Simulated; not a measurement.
# Mg2Sb2Cs, LDA with spin-orbit coupling: a self-consistent calculation at fixed positions

Program: an electronic-structure code (development build), plane waves with its own PAW datasets. The cell is a known structure type with other elements put in, then strained and with its atoms displaced. It was generated, and needn't be a real material.

## Input

Lengths are in Å, energies in eV and positions fractional. Keys for the starting density, mixing and convergence are left out.

```yaml
crystal:
  lattice:
    - [4.810011, -0.000827, 0.001723]
    - [-2.405722, 4.173091, -0.001725]
    - [0.00287, -0.001661, 8.017379]
  atoms:
    - { symbol: Mg, position: [0.283721, 0.614242, 0.629685] }
    - { symbol: Mg, position: [0.699024, 0.352421, 0.380795] }
    - { symbol: Sb, position: [0.317306, 0.635036, 0.259044] }
    - { symbol: Sb, position: [0.705033, 0.366184, 0.722508] }
    - { symbol: Cs, position: [0.980896, 0.055992, 0.009777] }
kpoints:
  mp_grid: { grid: [4, 4, 3], shift: [0.0, 0.5, 0.5] }
magnetization:
  noncollinear: true
  spin_orbit: true
scf:
  occupations: { method: fermi_dirac, width: 0.1374 }
hamiltonian:
  pseudopotentials: { kind: paw_fr }
  xc: lda
basis:
  ecutwfc: 420
```

## Result

- Free energy: -21989.8188 eV per cell, -4397.9638 eV per atom (its zero depends on the PAW datasets)
- Energy extrapolated to zero smearing: -21989.7194 eV per cell
- Valence electrons: 59
- k-points at the start of the run: 24
- Spin: spinor wavefunctions, with every site's spin moment under 0.01 μB

Electrons near each atom are the smooth valence density's integral over a sphere (radii in Å: Mg 1.40, Sb 1.40, Cs 1.40). The spheres may overlap, only waves up to 11 Å⁻¹ are summed, and the values aren't ionic charges.

| Atom | Electrons |
|---|---|
| Mg 1 | 8.96 |
| Mg 2 | 8.94 |
| Sb 3 | 13.23 |
| Sb 4 | 13.29 |
| Cs 5 | 6.73 |

Long-wave Fourier components of the smooth valence density, as its integral over the cell times exp(-iG·r), in electrons:

| h k l | d, Å | Re | Im |
|---|---|---|---|
| 0 0 1 | 8.017 | -8.86 | -0.21 |
| 0 1 0 | 4.173 | -21.1 | -2.79 |
| 1 -1 0 | 4.168 | -14.6 | 3.33 |
| 1 0 0 | 4.167 | -7.00 | 0.94 |
| 0 0 2 | 4.009 | -16.4 | -3.05 |
| 0 1 -1 | 3.702 | 5.42 | 1.78 |
| 0 1 1 | 3.701 | 20.5 | -0.79 |
| 1 -1 1 | 3.699 | 19.9 | 1.81 |
| 1 0 1 | 3.698 | -1.12 | 0.75 |
| 1 -1 -1 | 3.697 | 1.60 | 4.02 |
| 1 0 -1 | 3.697 | 16.7 | -2.52 |
| 0 1 -2 | 2.891 | 6.52 | -4.05 |
| 1 -1 2 | 2.890 | 18.7 | -0.20 |
| 0 1 2 | 2.890 | 20.8 | 0.09 |

This state isn't known to be the ground state.
